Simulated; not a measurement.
# Si2Cl6, PBE: a self-consistent calculation at fixed positions

Program: an electronic-structure code (development build), plane waves with its own PAW datasets. The cell is a known structure type with other elements put in, at an estimated volume. It was generated, and needn't be a real material.

## Input

Lengths are in Å, energies in eV and positions fractional. Keys for the starting density, mixing and convergence are left out.

```yaml
crystal:
  lattice:
    - [6.412403, 0.0, 0.0]
    - [-3.206201, 5.553308, 0.0]
    - [0.0, 0.0, 6.895944]
  atoms:
    - { symbol: Si, position: [0.3333, 0.6667, 0.25] }
    - { symbol: Si, position: [0.6666, 0.3333, 0.75] }
    - { symbol: Cl, position: [0.3333, 0.0, 0.25] }
    - { symbol: Cl, position: [0.3333, 0.3333, 0.75] }
    - { symbol: Cl, position: [0.0, 0.3333, 0.25] }
    - { symbol: Cl, position: [0.6667, 0.0, 0.75] }
    - { symbol: Cl, position: [0.6667, 0.6667, 0.25] }
    - { symbol: Cl, position: [0.0, 0.6667, 0.75] }
kpoints:
  mp_grid: { grid: [3, 3, 3], shift: [0.0, 0.0, 0.5] }
magnetization:
  spin_polarized: false
scf:
  occupations: { method: fermi_dirac }
  lower_state_search: "off"
hamiltonian:
  pseudopotentials: { kind: paw }
  xc: pbe
basis:
  ecutwfc: 420
```

## Result

- Free energy: -7752.7653 eV per cell, -969.0957 eV per atom (its zero depends on the PAW datasets)
- Energy extrapolated to zero smearing: -7752.6368 eV per cell
- Valence electrons: 50
- k-points at the start of the run: 10
- Spin: not polarised

Electrons near each atom are the smooth valence density's integral over a sphere (radii in Å: Si 1.40, Cl 1.28). The spheres may overlap, only waves up to 11 Å⁻¹ are summed, and the values aren't ionic charges.

| Atom | Electrons |
|---|---|
| Si 1 | 3.47 |
| Si 2 | 3.47 |
| Cl 3 | 6.21 |
| Cl 4 | 6.21 |
| Cl 5 | 6.21 |
| Cl 6 | 6.21 |
| Cl 7 | 6.20 |
| Cl 8 | 6.21 |

Long-wave Fourier components of the smooth valence density, as its integral over the cell times exp(-iG·r), in electrons:

| h k l | d, Å | Re | Im |
|---|---|---|---|
| 0 1 0 | 5.553 | -2.47 | 0.00 |
| 1 0 0 | 5.553 | -2.47 | 0.00 |
| 1 -1 0 | 5.553 | -2.47 | 0.00 |
| 0 1 1 | 4.325 | 3.36 | 0.00 |
| 0 1 -1 | 4.325 | -3.36 | 0.00 |
| 1 0 1 | 4.325 | -3.36 | 0.00 |
| 1 0 -1 | 4.325 | 3.36 | 0.00 |
| 1 -1 1 | 4.325 | 3.36 | 0.00 |
| 1 -1 -1 | 4.325 | -3.36 | 0.00 |
| 0 0 2 | 3.448 | -27.4 | 0.00 |
| 1 1 0 | 3.206 | -9.26 | 0.00 |
| 1 -2 0 | 3.206 | -9.26 | 0.00 |
| 2 -1 0 | 3.206 | -9.26 | 0.00 |
| 0 1 2 | 2.929 | 1.02 | 0.00 |

This state isn't known to be the ground state.
